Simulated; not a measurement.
# OC2N2H6, B3LYP: a self-consistent calculation at fixed positions

Program: an electronic-structure code (development build), plane waves with its own PAW datasets. The system is an isolated atom, molecule or cluster in a periodic box.

## Input

Lengths are in Å, energies in eV and positions fractional. Keys for the starting density, mixing and convergence are left out.

```yaml
crystal:
  lattice:
    - [12.586331, 0.0, 0.0]
    - [0.0, 11.894239, 0.0]
    - [0.0, 0.0, 11.990375]
  atoms:
    - { symbol: O, position: [0.553313805, 0.505098673, 0.370022431] }
    - { symbol: C, position: [0.586205146, 0.545440227, 0.475473836] }
    - { symbol: "N", position: [0.500891232, 0.563443385, 0.554893563] }
    - { symbol: C, position: [0.40744072, 0.503016566, 0.500213636] }
    - { symbol: "N", position: [0.454280745, 0.454869779, 0.401342121] }
    - { symbol: H, position: [0.64749794, 0.485440665, 0.514632683] }
    - { symbol: H, position: [0.635062993, 0.626986859, 0.467465968] }
    - { symbol: H, position: [0.518219542, 0.513024115, 0.629977569] }
    - { symbol: H, position: [0.377093306, 0.439711166, 0.550348577] }
    - { symbol: H, position: [0.35250206, 0.565105639, 0.48082452] }
    - { symbol: H, position: [0.471349155, 0.373013141, 0.423656198] }
kpoints:
  mp_grid: { grid: [1, 1, 1], shift: [0, 0, 0] }
magnetization:
  spin_polarized: false
scf:
  occupations: { method: fixed }
hamiltonian:
  pseudopotentials: { kind: paw }
  xc: b3lyp
basis:
  ecutwfc: 420
```

## Result

- Free energy: -1938.3553 eV per cell, -176.2141 eV per atom (its zero depends on the PAW datasets)
- Valence electrons: 30
- k-points at the start of the run: 1
- Spin: not polarised

Electrons near each atom are the smooth valence density's integral over a sphere (radii in Å: O 0.95, C 1.06, N 1.02, H 0.66). The spheres may overlap, only waves up to 11 Å⁻¹ are summed, and the values aren't ionic charges.

| Atom | Electrons |
|---|---|
| O 1 | 5.92 |
| C 2 | 4.80 |
| N 3 | 5.37 |
| C 4 | 4.87 |
| N 5 | 5.51 |
| H 6 | 0.84 |
| H 7 | 0.83 |
| H 8 | 0.83 |
| H 9 | 0.96 |
| H 10 | 0.97 |
| H 11 | 0.96 |

Long-wave Fourier components of the smooth valence density, as its integral over the cell times exp(-iG·r), in electrons:

| h k l | d, Å | Re | Im |
|---|---|---|---|
| 1 0 0 | 12.586 | -26.1 | 0.44 |
| 0 0 1 | 11.990 | -25.4 | -5.90 |
| 0 1 0 | 11.894 | -27.7 | 2.04 |
| 1 0 1 | 8.681 | 22.9 | 5.22 |
| 1 0 -1 | 8.681 | 21.1 | -5.39 |
| 1 1 0 | 8.645 | 22.7 | -2.01 |
| 1 -1 0 | 8.645 | 25.5 | 1.30 |
| 0 1 1 | 8.444 | 22.1 | 3.53 |
| 0 1 -1 | 8.444 | 24.6 | -7.70 |
| 1 1 1 | 7.012 | -18.5 | -2.97 |
| 1 1 -1 | 7.012 | -19.4 | 6.35 |
| 1 -1 1 | 7.012 | -23.6 | -7.18 |
| 1 -1 -1 | 7.012 | -19.3 | 3.76 |
| 2 0 0 | 6.293 | 16.9 | -0.77 |

This state isn't known to be the ground state.
